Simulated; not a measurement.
# Mg8Pd4, r2SCAN: a self-consistent calculation at fixed positions

Program: an electronic-structure code (development build), plane waves with its own PAW datasets. The cell is a known structure type with other elements put in, then strained and with its atoms displaced. It was generated, and needn't be a real material.

## Input

Lengths are in Å, energies in eV and positions fractional. Keys for the starting density, mixing and convergence are left out.

```yaml
crystal:
  lattice:
    - [5.766621, 0.039491, 0.092362]
    - [0.029195, 4.186435, -0.036263]
    - [0.124721, -0.066235, 7.980572]
  atoms:
    - { symbol: Mg, position: [0.876382, 0.287256, 0.050801] }
    - { symbol: Mg, position: [0.700693, 0.71872, 0.539426] }
    - { symbol: Mg, position: [0.28265, 0.266644, 0.421523] }
    - { symbol: Mg, position: [0.214737, 0.790328, 0.934839] }
    - { symbol: Pd, position: [0.316408, 0.268389, 0.092055] }
    - { symbol: Pd, position: [0.230515, 0.819169, 0.626409] }
    - { symbol: Pd, position: [0.797727, 0.236212, 0.370588] }
    - { symbol: Pd, position: [0.695293, 0.777809, 0.894981] }
    - { symbol: Mg, position: [0.431308, 0.235759, 0.789665] }
    - { symbol: Mg, position: [0.020766, 0.741525, 0.300381] }
    - { symbol: Mg, position: [0.963146, 0.254972, 0.707577] }
    - { symbol: Mg, position: [0.485133, 0.854112, 0.22867] }
kpoints:
  mp_grid: { grid: [3, 4, 3], shift: [0.5, 0.5, 0.0] }
magnetization:
  spin_polarized: false
scf:
  occupations: { method: fermi_dirac, width: 0.0693 }
  lower_state_search: "off"
hamiltonian:
  pseudopotentials: { kind: paw }
  xc: r2scan
basis:
  ecutwfc: 500
```

## Result

- Free energy: -43357.2840 eV per cell, -3613.1070 eV per atom (its zero depends on the PAW datasets)
- Energy extrapolated to zero smearing: -43357.2583 eV per cell
- Valence electrons: 152
- k-points at the start of the run: 18
- Spin: not polarised

Electrons near each atom are the smooth valence density's integral over a sphere (radii in Å: Mg 1.40, Pd 1.40). The spheres may overlap, only waves up to 11 Å⁻¹ are summed, and the values aren't ionic charges.

| Atom | Electrons |
|---|---|
| Mg 1 | 9.20 |
| Mg 2 | 9.22 |
| Mg 3 | 9.26 |
| Mg 4 | 9.44 |
| Pd 5 | 17.61 |
| Pd 6 | 17.53 |
| Pd 7 | 17.55 |
| Pd 8 | 17.36 |
| Mg 9 | 9.35 |
| Mg 10 | 9.30 |
| Mg 11 | 9.19 |
| Mg 12 | 9.37 |

Long-wave Fourier components of the smooth valence density, as its integral over the cell times exp(-iG·r), in electrons:

| h k l | d, Å | Re | Im |
|---|---|---|---|
| 0 0 1 | 7.977 | 2.38 | -0.51 |
| 1 0 0 | 5.764 | -0.87 | -6.50 |
| 1 0 1 | 4.744 | -5.92 | -5.14 |
| 1 0 -1 | 4.603 | -13.6 | -1.54 |
| 0 1 0 | 4.186 | 10.9 | -3.21 |
| 0 0 2 | 3.988 | 3.37 | 7.09 |
| 0 1 -1 | 3.733 | 15.5 | -5.40 |
| 0 1 1 | 3.680 | -17.3 | 0.65 |
| 1 1 0 | 3.410 | -7.01 | -10.1 |
| 1 -1 0 | 3.364 | -3.36 | -0.52 |
| 1 0 2 | 3.330 | -26.1 | 2.05 |
| 1 0 -2 | 3.232 | 25.6 | 2.02 |
| 1 1 1 | 3.141 | -6.87 | 6.25 |
| 1 -1 1 | 3.136 | 11.2 | 8.28 |

This state isn't known to be the ground state.
